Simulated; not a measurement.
# Br8Cu4, PBE: a self-consistent calculation at fixed positions

Program: an electronic-structure code (development build), plane waves with its own PAW datasets. The cell is a known structure type with other elements put in, then strained and with its atoms displaced. It was generated, and needn't be a real material.

## Input

Lengths are in Å, energies in eV and positions fractional. Keys for the starting density, mixing and convergence are left out.

```yaml
crystal:
  lattice:
    - [4.727424, 5.899839, 0.0179]
    - [4.72554, -5.898333, 0.01041]
    - [-0.016672, -0.003526, -5.56089]
  atoms:
    - { symbol: Br, position: [0.664711, 0.329402, 0.745173] }
    - { symbol: Br, position: [0.326047, 0.689017, 0.254606] }
    - { symbol: Cu, position: [0.828137, 0.829245, 0.985563] }
    - { symbol: Cu, position: [0.136198, 0.147731, 0.509163] }
    - { symbol: Cu, position: [0.149477, 0.156885, 0.015069] }
    - { symbol: Cu, position: [0.838294, 0.851851, 0.485952] }
    - { symbol: Br, position: [0.111568, 0.869329, 0.75091] }
    - { symbol: Br, position: [0.883905, 0.099593, 0.254719] }
    - { symbol: Br, position: [0.596724, 0.834677, 0.775242] }
    - { symbol: Br, position: [0.406471, 0.169012, 0.24845] }
    - { symbol: Br, position: [0.834849, 0.579557, 0.27248] }
    - { symbol: Br, position: [0.136266, 0.390976, 0.73685] }
kpoints:
  mp_grid: { grid: [3, 3, 3], shift: [0.5, 0.0, 0.5] }
magnetization:
  spin_polarized: false
scf:
  occupations: { method: fermi_dirac }
  lower_state_search: "off"
hamiltonian:
  pseudopotentials: { kind: paw }
  xc: pbe
basis:
  ecutwfc: 420
```

## Result

- Free energy: -48766.5169 eV per cell, -4063.8764 eV per atom (its zero depends on the PAW datasets)
- Energy extrapolated to zero smearing: -48766.2385 eV per cell
- Valence electrons: 132
- k-points at the start of the run: 14
- Spin: not polarised

Electrons near each atom are the smooth valence density's integral over a sphere (radii in Å: Br 1.40, Cu 1.40). The spheres may overlap, only waves up to 11 Å⁻¹ are summed, and the values aren't ionic charges.

| Atom | Electrons |
|---|---|
| Br 1 | 5.85 |
| Br 2 | 5.86 |
| Cu 3 | 18.80 |
| Cu 4 | 18.74 |
| Cu 5 | 18.64 |
| Cu 6 | 18.72 |
| Br 7 | 6.13 |
| Br 8 | 6.29 |
| Br 9 | 6.22 |
| Br 10 | 6.04 |
| Br 11 | 6.02 |
| Br 12 | 6.12 |

Long-wave Fourier components of the smooth valence density, as the integral over the cell of the density times exp(-iG·r), in electrons:

| h k l | d, Å | Re | Im |
|---|---|---|---|
| 1 0 0 | 7.378 | 40.4 | 3.72 |
| 0 1 0 | 7.376 | 39.7 | 1.04 |
| 1 -1 0 | 5.899 | 65.3 | 2.97 |
| 0 0 1 | 5.561 | -0.81 | -0.63 |
| 1 1 0 | 4.726 | -23.0 | -3.19 |
| 1 0 -1 | 4.452 | -2.54 | -0.60 |
| 0 1 -1 | 4.449 | -0.48 | 2.33 |
| 0 1 1 | 4.432 | -2.51 | 0.39 |
| 1 0 1 | 4.429 | -3.87 | 0.02 |
| 1 -1 -1 | 4.049 | 1.77 | -0.30 |
| 1 -1 1 | 4.044 | -1.31 | -1.57 |
| 2 0 0 | 3.689 | -25.2 | -4.11 |
| 0 2 0 | 3.688 | -28.5 | 0.07 |
| 2 -1 0 | 3.631 | 39.8 | 6.30 |

This state isn't known to be the ground state.
